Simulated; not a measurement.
# TeSb2Cl6, a composed functional: a self-consistent calculation at fixed positions

Program: an electronic-structure code (development build), plane waves with its own PAW datasets. The cell is a known structure type with other elements put in, at an estimated volume. It was generated, and needn't be a real material.

## Input

Lengths are in Å, energies in eV and positions fractional. Keys for the starting density, mixing and convergence are left out.

```yaml
crystal:
  lattice:
    - [0.0, 7.058064, 0.0]
    - [7.058064, 0.0, 0.0]
    - [3.529032, 3.529032, -4.990848]
  atoms:
    - { symbol: Te, position: [0.0, 0.0, 0.0] }
    - { symbol: Sb, position: [0.25, 0.75, 0.5] }
    - { symbol: Sb, position: [0.75, 0.25, 0.5] }
    - { symbol: Cl, position: [0.25, 0.25, 0.5] }
    - { symbol: Cl, position: [0.75, 0.75, 0.5] }
    - { symbol: Cl, position: [0.251, 0.251, 0.0] }
    - { symbol: Cl, position: [0.251, 0.749, 0.0] }
    - { symbol: Cl, position: [0.749, 0.749, 0.0] }
    - { symbol: Cl, position: [0.749, 0.251, 0.0] }
kpoints:
  mp_grid: { grid: [2, 2, 2], shift: [0, 0, 0] }
magnetization:
  spin_polarized: false
scf:
  occupations: { method: methfessel_paxton, width: 0.1369 }
hamiltonian:
  pseudopotentials: { kind: paw }
  xc: { exchange: pbesol, correlation: pbesol, exx: { coeff: 0.169 } }
basis:
  ecutwfc: 420
```

## Result

The hybrid ran on the mesh above. Its free energy and density were then corrected to a 3×3×4 mesh, by adding the change that a PBEsol run showed between the two meshes.

- Free energy: -26157.6470 eV per cell, -2906.4052 eV per atom (its zero depends on the PAW datasets)
- Valence electrons: 88
- k-points at the start of the run: 4
- Spin: not polarised

Electrons near each atom are the smooth valence density's integral over a sphere (radii in Å: Te 1.40, Sb 1.40, Cl 1.28). The spheres may overlap, only waves up to 11 Å⁻¹ are summed, and the values aren't ionic charges.

| Atom | Electrons |
|---|---|
| Te 1 | 13.92 |
| Sb 2 | 12.62 |
| Sb 3 | 12.62 |
| Cl 4 | 6.16 |
| Cl 5 | 6.16 |
| Cl 6 | 6.13 |
| Cl 7 | 6.14 |
| Cl 8 | 6.13 |
| Cl 9 | 6.14 |

Long-wave Fourier components of the smooth valence density, as its integral over the cell times exp(-iG·r), in electrons:

| h k l | d, Å | Re | Im |
|---|---|---|---|
| 0 1 0 | 5.763 | 13.1 | 0.00 |
| 0 1 1 | 5.763 | 13.1 | 0.00 |
| 1 0 0 | 5.763 | 13.1 | 0.00 |
| 1 0 1 | 5.763 | 13.1 | 0.00 |
| 0 0 1 | 4.991 | -0.37 | 0.00 |
| 1 1 1 | 4.991 | -0.23 | 0.00 |
| 1 -1 0 | 4.991 | -0.23 | 0.00 |
| 1 1 0 | 3.529 | 21.5 | 0.00 |
| 1 1 2 | 3.529 | 21.5 | 0.00 |
| 1 -1 1 | 3.529 | 21.5 | 0.00 |
| 1 -1 -1 | 3.529 | 21.5 | 0.00 |
| 0 2 1 | 3.529 | 21.5 | 0.00 |
| 2 0 1 | 3.529 | 21.5 | 0.00 |
| 0 1 2 | 3.010 | 9.10 | 0.00 |

This state isn't known to be the ground state.
